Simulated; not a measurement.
# Bi2CeIO4, r2SCAN: a self-consistent calculation at fixed positions

Program: an electronic-structure code (development build), plane waves with its own PAW datasets. The cell is a known structure type with other elements put in, then strained and with its atoms displaced. It was generated, and needn't be a real material.

## Input

Lengths are in Å, energies in eV and positions fractional. Keys for the starting density, mixing and convergence are left out.

```yaml
crystal:
  lattice:
    - [3.952276, 0.005173, -0.003492]
    - [0.005173, 3.952181, 0.002788]
    - [-0.008557, 0.006832, 9.778771]
  atoms:
    - { symbol: Bi, position: [0.477841, 0.497372, 0.750851] }
    - { symbol: Bi, position: [0.514189, 0.498128, 0.272565] }
    - { symbol: Ce, position: [0.006908, 0.976511, 0.999992] }
    - { symbol: I, position: [0.974723, 0.036071, 0.514492] }
    - { symbol: O, position: [0.499101, 0.982416, 0.857774] }
    - { symbol: O, position: [0.994024, 0.533492, 0.851025] }
    - { symbol: O, position: [0.51525, 0.974378, 0.143654] }
    - { symbol: O, position: [0.998942, 0.480781, 0.133092] }
kpoints:
  mp_grid: { grid: [5, 5, 2], shift: [0.5, 0.5, 0.5] }
magnetization:
  spin_polarized: false
scf:
  occupations: { method: methfessel_paxton, width: 0.0444 }
  lower_state_search: standard
hamiltonian:
  pseudopotentials: { kind: paw }
  xc: r2scan
basis:
  ecutwfc: 500
```

## Result

- Free energy: -41219.0518 eV per cell, -5152.3815 eV per atom (its zero depends on the PAW datasets)
- Energy extrapolated to zero smearing: -41219.0509 eV per cell
- Valence electrons: 83
- k-points at the start of the run: 25
- Spin: not polarised

Electrons near each atom are the smooth valence density's integral over a sphere (radii in Å: Bi 1.40, Ce 1.40, I 1.40, O 0.95). The spheres may overlap, only waves up to 11 Å⁻¹ are summed, and the values aren't ionic charges.

| Atom | Electrons |
|---|---|
| Bi 1 | 12.77 |
| Bi 2 | 12.56 |
| Ce 3 | 9.36 |
| I 4 | 15.13 |
| O 5 | 5.74 |
| O 6 | 5.76 |
| O 7 | 5.68 |
| O 8 | 5.68 |

Long-wave Fourier components of the smooth valence density, as its integral over the cell times exp(-iG·r), in electrons:

| h k l | d, Å | Re | Im |
|---|---|---|---|
| 0 0 1 | 9.779 | 7.61 | 1.95 |
| 0 0 2 | 4.889 | -5.12 | 0.51 |
| 1 0 0 | 3.952 | -0.79 | 1.88 |
| 0 1 0 | 3.952 | -1.12 | -0.24 |
| 1 0 -1 | 3.667 | -6.26 | -3.15 |
| 0 1 1 | 3.666 | -4.93 | 5.29 |
| 0 1 -1 | 3.662 | -3.29 | 3.97 |
| 1 0 1 | 3.662 | -1.85 | -0.52 |
| 0 0 3 | 3.260 | -18.8 | 0.98 |
| 1 0 -2 | 3.076 | 30.3 | 6.03 |
| 0 1 2 | 3.076 | 28.5 | -5.66 |
| 0 1 -2 | 3.071 | 31.7 | 1.96 |
| 1 0 2 | 3.071 | 31.1 | -2.67 |
| 1 1 0 | 2.798 | 10.7 | -0.22 |

This state isn't known to be the ground state.
